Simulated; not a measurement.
# InAg2CeO6PtNa2H6, PBE: a self-consistent calculation at fixed positions

Program: an electronic-structure code (development build), plane waves with its own PAW datasets. The cell is a stack of two films. It was generated, and needn't be a real material.

## Input

Lengths are in Å, energies in eV and positions fractional. Keys for the starting density, mixing and convergence are left out.

```yaml
crystal:
  lattice:
    - [4.949971, -0.010005, -9.1e-05]
    - [0.013235, -6.644777, 0.050381]
    - [-0.000143, -0.059699, 7.861739]
  atoms:
    - { symbol: In, position: [0.308965, 0.608945, 0.186419] }
    - { symbol: Ag, position: [0.818182, 0.354789, 0.192767] }
    - { symbol: Ag, position: [0.798229, 0.845874, 0.194611] }
    - { symbol: Ce, position: [0.303789, 0.089504, 0.176525] }
    - { symbol: O, position: [0.006916, 0.23362, 0.851] }
    - { symbol: O, position: [0.998662, 0.649419, 0.672725] }
    - { symbol: O, position: [0.992155, 0.202536, 0.526635] }
    - { symbol: O, position: [0.516704, 0.474912, 0.529698] }
    - { symbol: O, position: [0.492084, 0.087217, 0.6898] }
    - { symbol: O, position: [0.461038, 0.523397, 0.842824] }
    - { symbol: Pt, position: [0.743591, 0.35521, 0.664928] }
    - { symbol: Na, position: [0.758599, 0.87037, 0.869986] }
    - { symbol: Na, position: [0.726619, 0.850863, 0.484513] }
    - { symbol: H, position: [0.165448, 0.347065, 0.884707] }
    - { symbol: H, position: [0.167232, 0.652711, 0.603864] }
    - { symbol: H, position: [0.147157, 0.123895, 0.569363] }
    - { symbol: H, position: [0.353184, 0.402371, 0.488335] }
    - { symbol: H, position: [0.309621, 0.101808, 0.769798] }
    - { symbol: H, position: [0.348685, 0.596672, 0.776089] }
kpoints:
  mp_grid: { grid: [4, 3, 3], shift: [0.0, 0.0, 0.0] }
magnetization:
  spin_polarized: false
scf:
  occupations: { method: fermi_dirac }
  lower_state_search: "off"
hamiltonian:
  pseudopotentials: { kind: paw }
  xc: pbe
basis:
  ecutwfc: 420
```

## Result

- Free energy: -46344.1654 eV per cell, -2439.1666 eV per atom (its zero depends on the PAW datasets)
- Energy extrapolated to zero smearing: -46343.9265 eV per cell
- Valence electrons: 141
- k-points at the start of the run: 19
- Spin: not polarised

Electrons near each atom are the smooth valence density's integral over a sphere (radii in Å: In 1.40, Ag 1.40, Ce 1.40, O 0.95, Pt 1.40, Na 1.40, H 0.66). The spheres may overlap, only waves up to 11 Å⁻¹ are summed, and the values aren't ionic charges.

| Atom | Electrons |
|---|---|
| In 1 | 11.41 |
| Ag 2 | 18.00 |
| Ag 3 | 18.22 |
| Ce 4 | 9.33 |
| O 5 | 5.67 |
| O 6 | 5.73 |
| O 7 | 5.84 |
| O 8 | 6.01 |
| O 9 | 5.66 |
| O 10 | 5.81 |
| Pt 11 | 17.54 |
| Na 12 | 8.34 |
| Na 13 | 8.49 |
| H 14 | 0.74 |
| H 15 | 1.00 |
| H 16 | 1.02 |
| H 17 | 0.98 |
| H 18 | 0.78 |
| H 19 | 1.26 |

Long-wave Fourier components of the smooth valence density, as its integral over the cell times exp(-iG·r), in electrons:

| h k l | d, Å | Re | Im |
|---|---|---|---|
| 0 0 1 | 7.861 | -0.61 | -8.58 |
| 0 1 0 | 6.644 | -9.52 | -7.89 |
| 0 1 1 | 5.113 | 17.1 | 0.24 |
| 0 1 -1 | 5.037 | -8.73 | 12.4 |
| 1 0 0 | 4.950 | 4.21 | 38.4 |
| 1 0 -1 | 4.189 | 2.92 | -0.95 |
| 1 0 1 | 4.189 | 2.38 | -11.6 |
| 1 1 0 | 3.977 | 4.15 | -1.90 |
| 1 -1 0 | 3.962 | 4.69 | 9.44 |
| 0 0 2 | 3.930 | -33.3 | -35.6 |
| 1 1 1 | 3.562 | -2.39 | 5.04 |
| 1 -1 -1 | 3.551 | -4.89 | 10.5 |
| 1 1 -1 | 3.536 | -3.65 | -1.63 |
| 1 -1 1 | 3.525 | 9.28 | 3.11 |

This state isn't known to be the ground state.
